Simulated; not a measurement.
# F12Sb4, a composed functional: a self-consistent calculation at fixed positions

Program: an electronic-structure code (development build), plane waves with its own PAW datasets. The cell is a slab in vacuum. It was generated, and needn't be a real material.

## Input

Lengths are in Å, energies in eV and positions fractional. Keys for the starting density, mixing and convergence are left out.

```yaml
crystal:
  lattice:
    - [5.514034, 0.0, 0.0]
    - [-2.323275, -7.174605, 0.0]
    - [0.0, 0.0, 23.80393306]
  atoms:
    - { symbol: F, position: [0.677581, 0.426324, 0.49231521] }
    - { symbol: F, position: [0.916409, 0.983102, 0.64291615] }
    - { symbol: F, position: [0.745315, 0.06062, 0.48414882] }
    - { symbol: F, position: [0.037589, 0.523966, 0.61636666] }
    - { symbol: F, position: [0.334152, 0.594068, 0.45079258] }
    - { symbol: F, position: [0.583914, 0.103707, 0.60547633] }
    - { symbol: F, position: [0.856127, 0.40976, 0.36224834] }
    - { symbol: F, position: [0.087723, 0.907909, 0.51680897] }
    - { symbol: Sb, position: [0.166333, 0.981125, 0.35900872] }
    - { symbol: Sb, position: [0.358708, 0.483955, 0.51069212] }
    - { symbol: Sb, position: [0.07892, 0.089993, 0.47450664] }
    - { symbol: Sb, position: [0.347542, 0.620174, 0.62018854] }
    - { symbol: F, position: [0.964254, 0.760465, 0.35708385] }
    - { symbol: F, position: [0.183139, 0.266697, 0.5092682] }
    - { symbol: F, position: [0.203859, 0.085325, 0.41233922] }
    - { symbol: F, position: [0.451994, 0.6197, 0.56204044] }
kpoints:
  mp_grid: { grid: [4, 3, 1], shift: [0.5, 0.5, 0.0] }
magnetization:
  spin_polarized: false
scf:
  occupations: { method: fermi_dirac, width: 0.028 }
  lower_state_search: "off"
hamiltonian:
  pseudopotentials: { kind: paw }
  xc: { exchange: r2scan, correlation: pbe }
efield:
  axis: 3
  dipole_correction: true
  amplitude: -0.032
basis:
  ecutwfc: 500
```

## Result

- Free energy: -35660.0566 eV per cell, -2228.7535 eV per atom (its zero depends on the PAW datasets)
- Energy extrapolated to zero smearing: -35660.0370 eV per cell
- Valence electrons: 144
- k-points at the start of the run: 6
- Spin: not polarised

Electrons near each atom are the smooth valence density's integral over a sphere (radii in Å: F 0.96, Sb 1.40). The spheres may overlap, only waves up to 11 Å⁻¹ are summed, and the values aren't ionic charges.

| Atom | Electrons |
|---|---|
| F 1 | 6.72 |
| F 2 | 6.53 |
| F 3 | 6.84 |
| F 4 | 6.96 |
| F 5 | 6.92 |
| F 6 | 6.54 |
| F 7 | 6.60 |
| F 8 | 6.90 |
| Sb 9 | 15.77 |
| Sb 10 | 16.59 |
| Sb 11 | 17.03 |
| Sb 12 | 15.77 |
| F 13 | 6.88 |
| F 14 | 7.47 |
| F 15 | 7.57 |
| F 16 | 7.59 |

Long-wave Fourier components of the smooth valence density, as the integral over the cell of the density times exp(-iG·r), in electrons:

| h k l | d, Å | Re | Im |
|---|---|---|---|
| 0 0 1 | 23.804 | -120 | -2.01 |
| 0 0 2 | 11.902 | 64.3 | 0.62 |
| 0 0 3 | 7.935 | -11.5 | 3.15 |
| 0 1 0 | 7.175 | 2.37 | -1.13 |
| 0 1 1 | 6.869 | -4.50 | -8.31 |
| 0 1 -1 | 6.869 | 5.30 | 17.9 |
| 0 1 2 | 6.144 | 2.69 | 7.14 |
| 0 1 -2 | 6.144 | -14.5 | -33.0 |
| 0 0 4 | 5.951 | -9.58 | -4.31 |
| 0 1 3 | 5.322 | -1.54 | 0.79 |
| 0 1 -3 | 5.322 | 18.8 | 38.3 |
| 1 0 0 | 5.246 | 16.6 | -33.1 |
| 1 0 1 | 5.123 | -12.6 | 13.4 |
| 1 0 -1 | 5.123 | -7.34 | 44.8 |

This state isn't known to be the ground state.
